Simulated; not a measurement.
# Ti6C4Nd2, PBE: a self-consistent calculation at fixed positions

Program: an electronic-structure code (development build), plane waves with its own PAW datasets. The cell is disordered. It was generated, and needn't be a real material.

## Input

Lengths are in Å, energies in eV and positions fractional. Keys for the starting density, mixing and convergence are left out.

```yaml
crystal:
  lattice:
    - [5.194945, 1.920112, 0.755771]
    - [-4.574844, 4.405009, -0.134622]
    - [0.321579, 0.654064, 6.39501]
  atoms:
    - { symbol: Ti, position: [0.99239, 0.571096, 0.47955] }
    - { symbol: Ti, position: [0.444804, 0.502804, 0.955742] }
    - { symbol: C, position: [0.818498, 0.425271, 0.821849] }
    - { symbol: C, position: [0.294284, 0.300271, 0.310801] }
    - { symbol: C, position: [0.568009, 0.358249, 0.668351] }
    - { symbol: C, position: [0.465117, 0.083202, 0.583552] }
    - { symbol: Ti, position: [0.03615, 0.000873, 0.578369] }
    - { symbol: Ti, position: [0.21236, 0.746793, 0.803526] }
    - { symbol: Ti, position: [0.934585, 0.272511, 0.196829] }
    - { symbol: Ti, position: [0.863313, 0.893789, 0.008263] }
    - { symbol: Nd, position: [0.378542, 0.9796, 0.16686] }
    - { symbol: Nd, position: [0.553853, 0.670542, 0.439907] }
kpoints:
  mp_grid: { grid: [4, 3, 3], shift: [0.0, 0.0, 0.5] }
magnetization:
  spin_polarized: false
scf:
  occupations: { method: fermi_dirac }
  lower_state_search: "off"
hamiltonian:
  pseudopotentials: { kind: paw }
  xc: pbe
basis:
  ecutwfc: 420
```

## Result

- Free energy: -30652.3295 eV per cell, -2554.3608 eV per atom (its zero depends on the PAW datasets)
- Energy extrapolated to zero smearing: -30651.7587 eV per cell
- Valence electrons: 116
- k-points at the start of the run: 19
- Spin: not polarised

Electrons near each atom are the smooth valence density's integral over a sphere (radii in Å: Ti 1.40, C 1.06, Nd 1.40). The spheres may overlap, only waves up to 11 Å⁻¹ are summed, and the values aren't ionic charges.

| Atom | Electrons |
|---|---|
| Ti 1 | 11.21 |
| Ti 2 | 10.98 |
| C 3 | 3.53 |
| C 4 | 3.61 |
| C 5 | 3.74 |
| C 6 | 3.54 |
| Ti 7 | 10.97 |
| Ti 8 | 11.18 |
| Ti 9 | 10.93 |
| Ti 10 | 11.02 |
| Nd 11 | 11.80 |
| Nd 12 | 11.87 |

Long-wave Fourier components of the smooth valence density, as its integral over the cell times exp(-iG·r), in electrons:

| h k l | d, Å | Re | Im |
|---|---|---|---|
| 0 0 1 | 6.238 | -1.72 | -3.50 |
| 0 1 0 | 5.680 | -0.54 | 12.9 |
| 1 -1 0 | 4.958 | 3.51 | -1.82 |
| 1 0 0 | 4.881 | 4.86 | -6.52 |
| 0 1 1 | 4.480 | -6.45 | -7.17 |
| 1 0 1 | 4.406 | -2.49 | 1.45 |
| 1 -1 1 | 4.185 | 13.7 | 8.28 |
| 0 1 -1 | 3.967 | 15.0 | 2.63 |
| 1 -1 -1 | 3.635 | -8.57 | 5.43 |
| 1 0 -1 | 3.454 | -9.22 | -0.72 |
| 1 -2 0 | 3.141 | 1.92 | -6.74 |
| 0 0 2 | 3.119 | 11.6 | -2.97 |
| 1 1 0 | 3.083 | 11.6 | -5.38 |
| 1 1 1 | 3.044 | -3.19 | 24.4 |

This state isn't known to be the ground state.
